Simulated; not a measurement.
# Tm2Si2Al, PBE: a self-consistent calculation at fixed positions

Program: an electronic-structure code (development build), plane waves with its own PAW datasets. The cell matches entry 1526752 of the Crystallography Open Database, at 0.973 times its volume per atom.

## Input

Lengths are in Å, energies in eV and positions fractional. Keys for the starting density, mixing and convergence are left out.

```yaml
crystal:
  lattice:
    - [-4.18838893, 2.842298, 1.97380429]
    - [4.18838893, -2.842298, 1.97380429]
    - [4.18838893, 2.842298, -1.97380429]
  atoms:
    - { symbol: Tm, position: [0.5, 0.21287, 0.71287] }
    - { symbol: Tm, position: [0.5, 0.78713, 0.28713] }
    - { symbol: Si, position: [0.7899, 0.5, 0.2899] }
    - { symbol: Si, position: [0.2101, 0.5, 0.7101] }
    - { symbol: Al, position: [0.0, 0.0, 0.0] }
kpoints:
  mp_grid: { grid: [6, 5, 4], shift: [0.0, 0.5, 0.5] }
magnetization:
  spin_polarized: true
scf:
  occupations: { method: fermi_dirac }
hamiltonian:
  pseudopotentials: { kind: paw }
  xc: pbe
basis:
  ecutwfc: 420
```

## Result

- Free energy: -27635.0614 eV per cell, -5527.0123 eV per atom (its zero depends on the PAW datasets)
- Energy extrapolated to zero smearing: -27634.8334 eV per cell
- Valence electrons: 57
- k-points at the start of the run: 60
- Spin: collinear
- Total spin moment of the cell: about 2.9 μB

Electrons near each atom are the smooth valence density's integral over a sphere (radii in Å: Tm 1.40, Si 1.40, Al 1.40). The spheres may overlap, only waves up to 11 Å⁻¹ are summed, and the values aren't ionic charges. The spin moments are the program's own, from other spheres that don't overlap.

| Atom | Electrons | Spin moment, μB |
|---|---|---|
| Tm 1 | 20.96 | 1.46 |
| Tm 2 | 20.96 | 1.46 |
| Si 3 | 3.57 | 0.00 |
| Si 4 | 3.57 | 0.00 |
| Al 5 | 2.25 | -0.01 |

Long-wave Fourier components of the smooth valence density, as its integral over the cell times exp(-iG·r), in electrons:

| h k l | d, Å | Re | Im |
|---|---|---|---|
| 0 0 1 | 4.704 | -8.52 | 0.00 |
| 1 -1 0 | 4.704 | -8.52 | 0.00 |
| 1 -1 -1 | 4.188 | -27.4 | 0.00 |
| 0 1 0 | 3.571 | 5.55 | 0.00 |
| 1 0 -1 | 3.571 | 5.55 | 0.00 |
| 0 1 -1 | 3.243 | -31.4 | 0.00 |
| 1 0 0 | 3.243 | -31.4 | 0.00 |
| 1 -1 1 | 2.842 | 29.1 | 0.00 |
| 0 1 1 | 2.564 | 25.8 | 0.00 |
| 1 0 -2 | 2.564 | 25.8 | 0.00 |
| 1 -2 0 | 2.564 | 25.8 | 0.00 |
| 2 -1 -1 | 2.564 | 25.8 | 0.00 |
| 1 -1 -2 | 2.506 | 17.8 | 0.00 |
| 2 -2 -1 | 2.506 | 17.8 | 0.00 |

This state isn't known to be the ground state. An open f shell has many self-consistent states, and a run often ends in a higher one.
